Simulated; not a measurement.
# Cs2Pd4F10, PBE: a self-consistent calculation at fixed positions

Program: an electronic-structure code (development build), plane waves with its own PAW datasets. The cell matches entry 1000425 of the Crystallography Open Database, at 1.020 times its volume per atom.

## Input

Lengths are in Å, energies in eV and positions fractional. Keys for the starting density, mixing and convergence are left out.

```yaml
crystal:
  lattice:
    - [-3.258116, 3.952725, 5.394792]
    - [6.516233, 0.0, 0.0]
    - [3.258116, 3.952725, -5.394792]
  atoms:
    - { symbol: Cs, position: [0.638, 0.388, 0.862] }
    - { symbol: Cs, position: [0.362, 0.612, 0.138] }
    - { symbol: Pd, position: [0.0, 0.0, 0.0] }
    - { symbol: Pd, position: [0.5, 0.0, 0.5] }
    - { symbol: Pd, position: [0.0, 0.0, 0.5] }
    - { symbol: Pd, position: [1.0, 0.5, 0.5] }
    - { symbol: F, position: [0.333, 0.083, 0.167] }
    - { symbol: F, position: [0.667, 0.917, 0.833] }
    - { symbol: F, position: [0.046, 0.369, 0.808] }
    - { symbol: F, position: [0.692, 0.869, 0.454] }
    - { symbol: F, position: [0.954, 0.131, 0.192] }
    - { symbol: F, position: [0.308, 0.631, 0.546] }
    - { symbol: F, position: [0.954, 0.631, 0.192] }
    - { symbol: F, position: [0.308, 0.131, 0.546] }
    - { symbol: F, position: [0.046, 0.869, 0.808] }
    - { symbol: F, position: [0.692, 0.369, 0.454] }
kpoints:
  mp_grid: { grid: [3, 3, 3], shift: [0.0, 0.0, 0.0] }
magnetization:
  spin_polarized: false
scf:
  occupations: { method: fermi_dirac }
  lower_state_search: "off"
hamiltonian:
  pseudopotentials: { kind: paw }
  xc: pbe
basis:
  ecutwfc: 420
```

## Result

- Free energy: -47314.3740 eV per cell, -2957.1484 eV per atom (its zero depends on the PAW datasets)
- Energy extrapolated to zero smearing: -47314.1911 eV per cell
- Valence electrons: 160
- k-points at the start of the run: 8
- Spin: not polarised

Electrons near each atom are the smooth valence density's integral over a sphere (radii in Å: Cs 1.40, Pd 1.40, F 0.96). The spheres may overlap, only waves up to 11 Å⁻¹ are summed, and the values aren't ionic charges.

| Atom | Electrons |
|---|---|
| Cs 1 | 6.69 |
| Cs 2 | 6.69 |
| Pd 3 | 17.04 |
| Pd 4 | 17.04 |
| Pd 5 | 17.44 |
| Pd 6 | 17.44 |
| F 7 | 6.65 |
| F 8 | 6.65 |
| F 9 | 6.68 |
| F 10 | 6.68 |
| F 11 | 6.68 |
| F 12 | 6.68 |
| F 13 | 6.68 |
| F 14 | 6.68 |
| F 15 | 6.68 |
| F 16 | 6.68 |

Long-wave Fourier components of the smooth valence density, as its integral over the cell times exp(-iG·r), in electrons:

| h k l | d, Å | Re | Im |
|---|---|---|---|
| 0 0 1 | 6.377 | -32.7 | 0.00 |
| 1 0 0 | 6.377 | 32.7 | 0.00 |
| 0 1 0 | 5.578 | 32.8 | 0.00 |
| 1 -1 -1 | 5.578 | 32.8 | 0.00 |
| 1 0 -1 | 5.395 | 12.5 | 0.00 |
| 1 0 1 | 3.953 | 8.05 | 0.00 |
| 1 -1 -2 | 3.678 | 2.06 | 0.00 |
| 2 -1 -1 | 3.678 | -2.06 | 0.00 |
| 0 1 -1 | 3.678 | 2.06 | 0.00 |
| 1 1 0 | 3.678 | -2.06 | 0.00 |
| 1 0 -2 | 3.274 | 26.4 | 0.00 |
| 2 0 -1 | 3.274 | -26.4 | 0.00 |
| 1 -2 -1 | 3.258 | -26.7 | 0.00 |
| 0 1 2 | 3.225 | 19.6 | 0.00 |

This state isn't known to be the ground state.
